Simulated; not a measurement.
# GdF2, BLYP: a self-consistent calculation at fixed positions

Program: an electronic-structure code (development build), plane waves with its own PAW datasets. The system is an isolated atom, molecule or cluster in a periodic box.

## Input

Lengths are in Å, energies in eV and positions fractional. Keys for the starting density, mixing and convergence are left out.

```yaml
crystal:
  lattice:
    - [10.23183, 0.0, 0.0]
    - [0.0, 12.404406, 0.0]
    - [0.0, 0.0, 13.118312]
  atoms:
    - { symbol: Gd, position: [0.484660011, 0.589104065, 0.576686842] }
    - { symbol: F, position: [0.515339989, 0.399773976, 0.62198194] }
    - { symbol: F, position: [0.500036757, 0.600226024, 0.37801806] }
kpoints:
  mp_grid: { grid: [1, 1, 1], shift: [0.0, 0.0, 0.0] }
magnetization:
  spin_polarized: false
scf:
  occupations: { method: cold, width: 0.0169 }
  lower_state_search: "off"
hamiltonian:
  pseudopotentials: { kind: paw }
  xc: blyp
basis:
  ecutwfc: 420
```

## Result

- Free energy: -10969.3498 eV per cell, -3656.4499 eV per atom (its zero depends on the PAW datasets)
- Energy extrapolated to zero smearing: -10969.3498 eV per cell
- Valence electrons: 32
- k-points at the start of the run: 1
- Spin: not polarised

Electrons near each atom are the smooth valence density's integral over a sphere (radii in Å: Gd 1.40, F 0.96). The spheres may overlap, only waves up to 11 Å⁻¹ are summed, and the values aren't ionic charges.

| Atom | Electrons |
|---|---|
| Gd 1 | 15.72 |
| F 2 | 6.59 |
| F 3 | 6.58 |

Long-wave Fourier components of the smooth valence density, as its integral over the cell times exp(-iG·r), in electrons:

| h k l | d, Å | Re | Im |
|---|---|---|---|
| 0 0 1 | 13.118 | -25.2 | 7.50 |
| 0 1 0 | 12.404 | -25.8 | 8.63 |
| 1 0 0 | 10.232 | -30.7 | -0.83 |
| 0 1 1 | 9.013 | 22.6 | -13.7 |
| 0 1 -1 | 9.013 | 18.3 | -1.25 |
| 1 0 1 | 8.068 | 24.5 | -6.34 |
| 1 0 -1 | 8.068 | 24.0 | 8.00 |
| 1 1 0 | 7.893 | 26.1 | -7.58 |
| 1 -1 0 | 7.893 | 23.6 | 8.98 |
| 1 1 1 | 6.763 | -22.9 | 13.0 |
| 1 1 -1 | 6.763 | -18.3 | -0.10 |
| 1 -1 1 | 6.763 | -16.7 | -2.56 |
| 1 -1 -1 | 6.763 | -20.6 | -13.1 |
| 0 0 2 | 6.559 | 9.14 | -12.3 |

This state isn't known to be the ground state.
